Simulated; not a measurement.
# Ti2Cd2, a composed functional: a self-consistent calculation at fixed positions

Program: an electronic-structure code (development build), plane waves with its own PAW datasets. The cell is strained, with displaced atoms. It was generated, and needn't be a real material.

## Input

Lengths are in Å, energies in eV and positions fractional. Keys for the starting density, mixing and convergence are left out.

```yaml
crystal:
  lattice:
    - [2.907772, -0.013184, 0.03405]
    - [-0.013184, 2.887202, 0.002458]
    - [0.104989, 0.007577, 8.939228]
  atoms:
    - { symbol: Ti, position: [0.980842, 0.566273, 0.597841] }
    - { symbol: Ti, position: [0.446703, 0.035082, 0.37687] }
    - { symbol: Cd, position: [0.010071, 0.50142, 0.153896] }
    - { symbol: Cd, position: [0.412002, 0.063472, 0.868783] }
kpoints:
  mp_grid: { grid: [6, 6, 2], shift: [0.5, 0.0, 0.0] }
magnetization:
  spin_polarized: false
scf:
  occupations: { method: fermi_dirac, width: 0.0302 }
  lower_state_search: "off"
hamiltonian:
  pseudopotentials: { kind: paw }
  xc: { exchange: r2scan, correlation: pbe }
basis:
  ecutwfc: 500
```

## Result

- Free energy: -21543.9514 eV per cell, -5385.9878 eV per atom (its zero depends on the PAW datasets)
- Energy extrapolated to zero smearing: -21543.9484 eV per cell
- Valence electrons: 64
- k-points at the start of the run: 36
- Spin: not polarised

Electrons near each atom are the smooth valence density's integral over a sphere (radii in Å: Ti 1.40, Cd 1.40). The spheres may overlap, only waves up to 11 Å⁻¹ are summed, and the values aren't ionic charges.

| Atom | Electrons |
|---|---|
| Ti 1 | 10.81 |
| Ti 2 | 10.95 |
| Cd 3 | 18.96 |
| Cd 4 | 18.81 |

Long-wave Fourier components of the smooth valence density, as its integral over the cell times exp(-iG·r), in electrons:

| h k l | d, Å | Re | Im |
|---|---|---|---|
| 0 0 1 | 8.937 | 6.44 | -3.07 |
| 0 0 2 | 4.469 | -3.66 | 1.61 |
| 0 0 3 | 2.979 | -16.9 | 6.75 |
| 1 0 0 | 2.907 | 2.24 | -9.26 |
| 0 1 0 | 2.887 | -0.57 | -3.69 |
| 1 0 1 | 2.784 | 1.18 | -14.2 |
| 0 1 1 | 2.749 | 2.17 | 6.47 |
| 0 1 -1 | 2.746 | -0.07 | -15.3 |
| 1 0 -1 | 2.746 | -3.24 | 6.01 |
| 1 0 2 | 2.463 | 6.57 | -30.9 |
| 0 1 2 | 2.427 | 9.58 | 33.0 |
| 0 1 -2 | 2.423 | -6.48 | -30.8 |
| 1 0 -2 | 2.411 | -9.25 | 32.1 |
| 0 0 4 | 2.234 | -27.7 | 2.12 |

This state isn't known to be the ground state.
